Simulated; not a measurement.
# O2AgCu, PBE with spin-orbit coupling: a self-consistent calculation at fixed positions

Program: an electronic-structure code (development build), plane waves with its own PAW datasets. The cell matches entry 1509289 of the Crystallography Open Database, at 0.989 times its volume per atom.

## Input

Lengths are in Å, energies in eV and positions fractional. Keys for the starting density, mixing and convergence are left out.

```yaml
crystal:
  lattice:
    - [0.0, 2.798752, 0.0]
    - [3.026933, -1.399376, 0.0]
    - [1.807042, 0.0, -5.565798]
  atoms:
    - { symbol: O, position: [0.1457, 0.2914, 0.301] }
    - { symbol: O, position: [0.8543, 0.7086, 0.699] }
    - { symbol: Ag, position: [0.0, 0.0, 0.0] }
    - { symbol: Cu, position: [0.5, 0.0, 0.5] }
kpoints:
  mp_grid: { grid: [7, 6, 3], shift: [0.0, 0.0, 0.0] }
magnetization:
  noncollinear: true
  spin_orbit: true
scf:
  occupations: { method: fermi_dirac }
hamiltonian:
  pseudopotentials: { kind: paw_fr }
  xc: pbe
basis:
  ecutwfc: 420
```

## Result

- Free energy: -15349.6810 eV per cell, -3837.4203 eV per atom (its zero depends on the PAW datasets)
- Energy extrapolated to zero smearing: -15349.6610 eV per cell
- Valence electrons: 50
- k-points at the start of the run: 64
- Spin: spinor wavefunctions, with every site's spin moment under 0.01 μB

Electrons near each atom are the smooth valence density's integral over a sphere (radii in Å: O 0.95, Ag 1.40, Cu 1.40). The spheres may overlap, only waves up to 11 Å⁻¹ are summed, and the values aren't ionic charges.

| Atom | Electrons |
|---|---|
| O 1 | 5.61 |
| O 2 | 5.61 |
| Ag 3 | 17.99 |
| Cu 4 | 19.63 |

Long-wave Fourier components of the smooth valence density, as its integral over the cell times exp(-iG·r), in electrons:

| h k l | d, Å | Re | Im |
|---|---|---|---|
| 0 0 1 | 5.566 | -4.13 | 0.00 |
| 0 1 1 | 2.957 | -9.05 | 0.00 |
| 0 1 0 | 2.879 | 24.1 | 0.00 |
| 0 0 2 | 2.783 | 19.1 | 0.00 |
| 1 0 0 | 2.517 | 2.38 | 0.00 |
| 1 -1 0 | 2.517 | 2.38 | 0.00 |
| 1 0 1 | 2.419 | 16.4 | 0.00 |
| 1 -1 -1 | 2.419 | 16.4 | 0.00 |
| 0 1 2 | 2.406 | 29.1 | 0.00 |
| 0 1 -1 | 2.285 | 4.42 | 0.00 |
| 1 0 -1 | 2.185 | 25.3 | 0.00 |
| 1 -1 1 | 2.185 | 25.3 | 0.00 |
| 1 0 2 | 2.006 | -2.98 | 0.00 |
| 1 -1 -2 | 2.006 | -2.98 | 0.00 |

This state isn't known to be the ground state.
